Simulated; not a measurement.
# RhHf, RPBE: a self-consistent calculation at fixed positions

Program: an electronic-structure code (development build), plane waves with its own PAW datasets. The cell matches entry 1522742 of the Crystallography Open Database, at 1.041 times its volume per atom.

## Input

Lengths are in Å, energies in eV and positions fractional. Keys for the starting density, mixing and convergence are left out.

```yaml
crystal:
  lattice:
    - [3.27084164, 0.0, 0.0]
    - [0.0, 3.27084164, 0.0]
    - [0.0, 0.0, 3.27084164]
  atoms:
    - { symbol: Rh, position: [0.5, 0.5, 0.5] }
    - { symbol: Hf, position: [0.0, 0.0, 0.0] }
kpoints:
  mp_grid: { grid: [6, 6, 6], shift: [0.5, 0.5, 0.5] }
magnetization:
  spin_polarized: false
scf:
  occupations: { method: gaussian, width: 0.0174 }
  lower_state_search: "off"
hamiltonian:
  pseudopotentials: { kind: paw }
  xc: rpbe
basis:
  ecutwfc: 420
```

## Result

- Free energy: -22145.7328 eV per cell, -11072.8664 eV per atom (its zero depends on the PAW datasets)
- Energy extrapolated to zero smearing: -22145.7324 eV per cell
- Valence electrons: 43
- k-points at the start of the run: 10
- Spin: not polarised

Electrons near each atom are the smooth valence density's integral over a sphere (radii in Å: Rh 1.40, Hf 1.40). The spheres may overlap, only waves up to 11 Å⁻¹ are summed, and the values aren't ionic charges.

| Atom | Electrons |
|---|---|
| Rh 1 | 16.38 |
| Hf 2 | 24.02 |

Long-wave Fourier components of the smooth valence density, as its integral over the cell times exp(-iG·r), in electrons:

| h k l | d, Å | Re | Im |
|---|---|---|---|
| 0 0 1 | 3.271 | 6.83 | 0.00 |
| 0 1 0 | 3.271 | 6.83 | 0.00 |
| 1 0 0 | 3.271 | 6.83 | 0.00 |
| 0 1 1 | 2.313 | 22.3 | 0.00 |
| 0 1 -1 | 2.313 | 22.3 | 0.00 |
| 1 0 1 | 2.313 | 22.3 | 0.00 |
| 1 0 -1 | 2.313 | 22.3 | 0.00 |
| 1 1 0 | 2.313 | 22.3 | 0.00 |
| 1 -1 0 | 2.313 | 22.3 | 0.00 |
| 1 1 1 | 1.888 | 5.34 | 0.00 |
| 1 1 -1 | 1.888 | 5.34 | 0.00 |
| 1 -1 1 | 1.888 | 5.34 | 0.00 |
| 1 -1 -1 | 1.888 | 5.34 | 0.00 |
| 0 0 2 | 1.635 | 13.8 | 0.00 |

This state isn't known to be the ground state.
